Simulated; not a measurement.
# S4Ti2Li2, r2SCAN: a self-consistent calculation at fixed positions

Program: an electronic-structure code (development build), plane waves with its own PAW datasets. The cell is a known structure type with other elements put in, at an estimated volume. It was generated, and needn't be a real material.

## Input

Lengths are in Å, energies in eV and positions fractional. Keys for the starting density, mixing and convergence are left out.

```yaml
crystal:
  lattice:
    - [1.62093297, 2.80753777, 0.0]
    - [-1.62093297, 2.80753777, 0.0]
    - [0.0, 0.0, 13.98452376]
  atoms:
    - { symbol: S, position: [0.3333, 0.3334, 0.142], spin: 0.0 }
    - { symbol: S, position: [0.6666, 0.6667, 0.642], spin: 0.0 }
    - { symbol: S, position: [0.3333, 0.3334, 0.358], spin: 0.0 }
    - { symbol: S, position: [0.6667, 0.6667, 0.858], spin: 0.0 }
    - { symbol: Ti, position: [0.0, 0.0, 0.25], spin: 1.0 }
    - { symbol: Ti, position: [0.0, 0.0, 0.75], spin: -1.0 }
    - { symbol: Li, position: [0.0, 0.0, 0.0], spin: 0.0 }
    - { symbol: Li, position: [0.0, 0.0, 0.5], spin: 0.0 }
kpoints:
  mp_grid: { grid: [6, 6, 2], shift: [0.0, 0.0, 0.5] }
magnetization:
  spin_polarized: true
scf:
  occupations: { method: fermi_dirac }
hamiltonian:
  pseudopotentials: { kind: paw }
  xc: r2scan
basis:
  ecutwfc: 500
```

## Result

- Free energy: -9054.3733 eV per cell, -1131.7967 eV per atom (its zero depends on the PAW datasets)
- Energy extrapolated to zero smearing: -9054.3475 eV per cell
- Valence electrons: 54
- k-points at the start of the run: 21
- Spin: collinear
- Total spin moment of the cell: about 0.0 μB

Electrons near each atom are the smooth valence density's integral over a sphere (radii in Å: S 1.32, Ti 1.40, Li 1.40). The spheres may overlap, only waves up to 11 Å⁻¹ are summed, and the values aren't ionic charges. The spin moments are the program's own, from other spheres that don't overlap.

| Atom | Electrons | Spin moment, μB |
|---|---|---|
| S 1 | 5.55 | -0.01 |
| S 2 | 5.55 | 0.01 |
| S 3 | 5.55 | -0.01 |
| S 4 | 5.55 | 0.01 |
| Ti 5 | 11.27 | 0.56 |
| Ti 6 | 11.27 | -0.56 |
| Li 7 | 2.53 | 0.00 |
| Li 8 | 2.53 | 0.00 |

Long-wave Fourier components of the smooth valence density, as the integral over the cell of the density times exp(-iG·r), in electrons:

| h k l | d, Å | Re | Im |
|---|---|---|---|
| 0 0 2 | 6.992 | -20.7 | 0.00 |
| 0 0 4 | 3.496 | 7.84 | 0.00 |
| 0 1 0 | 2.808 | 12.6 | 0.00 |
| 1 0 0 | 2.808 | 12.6 | 0.00 |
| 1 1 0 | 2.808 | 12.6 | 0.00 |
| 0 1 1 | 2.753 | -6.16 | 0.00 |
| 0 1 -1 | 2.753 | 6.16 | 0.00 |
| 1 0 1 | 2.753 | -6.16 | 0.00 |
| 1 0 -1 | 2.753 | 6.16 | 0.00 |
| 1 1 1 | 2.753 | 6.16 | 0.00 |
| 1 1 -1 | 2.753 | -6.16 | 0.00 |
| 0 1 2 | 2.605 | -8.66 | 0.00 |
| 0 1 -2 | 2.605 | -8.66 | 0.00 |
| 1 0 2 | 2.605 | -8.66 | 0.00 |

This state isn't known to be the ground state.
